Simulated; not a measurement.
# F6SnCu, r2SCAN: a self-consistent calculation at fixed positions

Program: an electronic-structure code (development build), plane waves with its own PAW datasets. The cell is strained, with displaced atoms. It was generated, and needn't be a real material.

## Input

Lengths are in Å, energies in eV and positions fractional. Keys for the starting density, mixing and convergence are left out.

```yaml
crystal:
  lattice:
    - [2.83765, 1.332234, 4.23774]
    - [-2.310828, 4.544756, -0.052775]
    - [-2.596908, 1.422101, 4.376543]
  atoms:
    - { symbol: F, position: [0.732815, 0.257916, 0.114199] }
    - { symbol: F, position: [0.247967, 0.771477, 0.842734] }
    - { symbol: F, position: [0.77601, 0.627337, 0.511375] }
    - { symbol: F, position: [0.271056, 0.398478, 0.45513] }
    - { symbol: Sn, position: [0.506358, 0.506693, 0.007159] }
    - { symbol: Cu, position: [0.995458, 0.973873, 0.025959] }
    - { symbol: F, position: [0.253887, 0.143835, 0.127309] }
    - { symbol: F, position: [0.759343, 0.891702, 0.863457] }
kpoints:
  mp_grid: { grid: [4, 4, 5], shift: [0.0, 0.5, 0.0] }
magnetization:
  spin_polarized: false
scf:
  occupations: { method: fermi_dirac, width: 0.0241 }
  lower_state_search: "off"
hamiltonian:
  pseudopotentials: { kind: paw }
  xc: r2scan
basis:
  ecutwfc: 500
```

## Result

- Free energy: -17528.5563 eV per cell, -2191.0695 eV per atom (its zero depends on the PAW datasets)
- Energy extrapolated to zero smearing: -17528.5441 eV per cell
- Valence electrons: 75
- k-points at the start of the run: 40
- Spin: not polarised

Electrons near each atom are the smooth valence density's integral over a sphere (radii in Å: F 0.96, Sn 1.40, Cu 1.40). The spheres may overlap, only waves up to 11 Å⁻¹ are summed, and the values aren't ionic charges.

| Atom | Electrons |
|---|---|
| F 1 | 6.82 |
| F 2 | 6.73 |
| F 3 | 6.75 |
| F 4 | 6.79 |
| Sn 5 | 13.17 |
| Cu 6 | 18.71 |
| F 7 | 6.80 |
| F 8 | 6.78 |

Long-wave Fourier components of the smooth valence density, as its integral over the cell times exp(-iG·r), in electrons:

| h k l | d, Å | Re | Im |
|---|---|---|---|
| 1 0 0 | 4.433 | 5.94 | 0.79 |
| 1 0 1 | 4.342 | 3.41 | 0.67 |
| 0 1 0 | 4.326 | 5.78 | 2.79 |
| 0 1 1 | 4.246 | 4.38 | 0.73 |
| 0 0 1 | 3.960 | 29.3 | -2.96 |
| 1 -1 0 | 3.714 | 29.1 | -3.85 |
| 1 1 1 | 3.613 | 30.5 | 0.50 |
| 1 -1 -1 | 2.710 | 16.7 | 2.40 |
| 1 1 0 | 2.710 | 17.2 | 4.40 |
| 1 -1 1 | 2.708 | 8.53 | -6.55 |
| 2 0 1 | 2.634 | 16.2 | -5.71 |
| 1 1 2 | 2.630 | 4.52 | -2.35 |
| 0 2 1 | 2.548 | 6.12 | 3.08 |
| 1 0 -1 | 2.382 | 7.21 | 2.08 |

This state isn't known to be the ground state.
